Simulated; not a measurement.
# IHg, a composed functional: a self-consistent calculation at fixed positions

Program: an electronic-structure code (development build), plane waves with its own PAW datasets. The cell is a known structure type with other elements put in, at an estimated volume. It was generated, and needn't be a real material.

## Input

Lengths are in Å, energies in eV and positions fractional. Keys for the starting density, mixing and convergence are left out.

```yaml
crystal:
  lattice:
    - [0.0, 3.393658, 3.393658]
    - [3.393658, 0.0, 3.393658]
    - [3.393658, 3.393658, 0.0]
  atoms:
    - { symbol: I, position: [0.25, 0.25, 0.25] }
    - { symbol: Hg, position: [0.0, 0.0, 0.0] }
kpoints:
  mp_grid: { grid: [3, 3, 3], shift: [0, 0, 0] }
magnetization:
  spin_polarized: false
scf:
  occupations: { method: fermi_dirac, width: 0.011 }
hamiltonian:
  pseudopotentials: { kind: paw }
  xc: { preset: r2scan0, exx: 0.217 }
basis:
  ecutwfc: 500
```

## Result

The hybrid ran on the mesh above. Its free energy and density were then corrected to a 5×5×5 mesh, by adding the change that an r2SCAN run showed between the two meshes.

- Free energy: -21353.1104 eV per cell, -10676.5552 eV per atom (its zero depends on the PAW datasets)
- Valence electrons: 37
- k-points at the start of the run: 4
- Spin: not polarised

Electrons near each atom are the smooth valence density's integral over a sphere (radii in Å: I 1.40, Hg 1.40). The spheres may overlap, only waves up to 11 Å⁻¹ are summed, and the values aren't ionic charges.

| Atom | Electrons |
|---|---|
| I 1 | 15.08 |
| Hg 2 | 18.57 |

Long-wave Fourier components of the smooth valence density, as its integral over the cell times exp(-iG·r), in electrons:

| h k l | d, Å | Re | Im |
|---|---|---|---|
| 0 0 1 | 3.919 | 15.0 | -12.2 |
| 0 1 0 | 3.919 | 15.0 | -12.2 |
| 1 0 0 | 3.919 | 15.0 | -12.2 |
| 1 1 1 | 3.919 | 15.0 | 12.2 |
| 0 1 1 | 3.394 | 2.62 | 0.00 |
| 1 0 1 | 3.394 | 2.62 | 0.00 |
| 1 1 0 | 3.394 | 2.62 | 0.00 |
| 0 1 -1 | 2.400 | 18.1 | 0.00 |
| 1 0 -1 | 2.400 | 18.1 | 0.00 |
| 1 1 2 | 2.400 | 18.1 | 0.00 |
| 1 2 1 | 2.400 | 18.1 | 0.00 |
| 1 -1 0 | 2.400 | 18.1 | 0.00 |
| 2 1 1 | 2.400 | 18.1 | 0.00 |
| 0 1 2 | 2.046 | 8.09 | 6.65 |

This state isn't known to be the ground state.
